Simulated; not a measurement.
# K2Cd8P6, PBE: a self-consistent calculation at fixed positions

Program: an electronic-structure code (development build), plane waves with its own PAW datasets. The cell is strained, with displaced atoms. It was generated, and needn't be a real material.

## Input

Lengths are in Å, energies in eV and positions fractional. Keys for the starting density, mixing and convergence are left out.

```yaml
crystal:
  lattice:
    - [6.625781, 4.075592, -0.032535]
    - [-2.081401, 3.855288, 0.017701]
    - [-2.213043, 1.264463, 12.19909]
  atoms:
    - { symbol: K, position: [0.237639, 0.234133, 0.50963] }
    - { symbol: K, position: [0.729781, 0.793205, 0.498621] }
    - { symbol: Cd, position: [0.047788, 0.864894, 0.275815] }
    - { symbol: Cd, position: [0.519829, 0.354427, 0.273181] }
    - { symbol: Cd, position: [0.438188, 0.648728, 0.732371] }
    - { symbol: Cd, position: [0.94496, 0.125683, 0.72263] }
    - { symbol: Cd, position: [0.146698, 0.510154, 0.911566] }
    - { symbol: Cd, position: [0.63652, 0.047948, 0.897394] }
    - { symbol: Cd, position: [0.340284, 0.938976, 0.09275] }
    - { symbol: Cd, position: [0.859926, 0.435495, 0.098246] }
    - { symbol: P, position: [0.115202, 0.662523, 0.687127] }
    - { symbol: P, position: [0.636981, 0.150197, 0.687376] }
    - { symbol: P, position: [0.409452, 0.855234, 0.317008] }
    - { symbol: P, position: [0.900805, 0.349022, 0.308673] }
    - { symbol: P, position: [0.002945, 0.022478, 0.001501] }
    - { symbol: P, position: [0.525675, 0.515365, 0.015681] }
kpoints:
  mp_grid: { grid: [3, 4, 2], shift: [0.5, 0.0, 0.0] }
magnetization:
  spin_polarized: false
scf:
  occupations: { method: fermi_dirac }
  lower_state_search: "off"
hamiltonian:
  pseudopotentials: { kind: paw }
  xc: pbe
basis:
  ecutwfc: 420
```

## Result

- Free energy: -73647.5650 eV per cell, -4602.9728 eV per atom (its zero depends on the PAW datasets)
- Energy extrapolated to zero smearing: -73647.5556 eV per cell
- Valence electrons: 208
- k-points at the start of the run: 14
- Spin: not polarised

Electrons near each atom are the smooth valence density's integral over a sphere (radii in Å: K 1.40, Cd 1.40, P 1.39). The spheres may overlap, only waves up to 11 Å⁻¹ are summed, and the values aren't ionic charges.

| Atom | Electrons |
|---|---|
| K 1 | 7.83 |
| K 2 | 7.84 |
| Cd 3 | 18.76 |
| Cd 4 | 18.81 |
| Cd 5 | 18.70 |
| Cd 6 | 18.83 |
| Cd 7 | 18.65 |
| Cd 8 | 18.66 |
| Cd 9 | 18.66 |
| Cd 10 | 18.73 |
| P 11 | 4.47 |
| P 12 | 4.49 |
| P 13 | 4.53 |
| P 14 | 4.46 |
| P 15 | 4.39 |
| P 16 | 4.33 |

Long-wave Fourier components of the smooth valence density, as its integral over the cell times exp(-iG·r), in electrons:

| h k l | d, Å | Re | Im |
|---|---|---|---|
| 0 0 1 | 12.184 | 37.7 | -0.05 |
| 1 0 0 | 7.716 | 0.50 | -4.81 |
| 1 0 -1 | 6.884 | 3.18 | -0.90 |
| 1 0 1 | 6.206 | -2.40 | -2.95 |
| 0 0 2 | 6.092 | -31.2 | -0.83 |
| 1 0 -2 | 5.071 | 1.93 | 4.70 |
| 1 0 2 | 4.536 | 1.75 | -4.94 |
| 0 1 1 | 4.312 | -4.85 | -0.38 |
| 0 1 0 | 4.299 | 4.72 | -3.50 |
| 0 0 3 | 4.061 | 17.2 | -0.61 |
| 1 1 0 | 3.883 | 23.7 | -0.20 |
| 0 1 2 | 3.865 | -0.38 | -1.80 |
| 2 0 0 | 3.858 | 30.3 | 3.22 |
| 0 1 -1 | 3.838 | -4.34 | -4.91 |

This state isn't known to be the ground state.
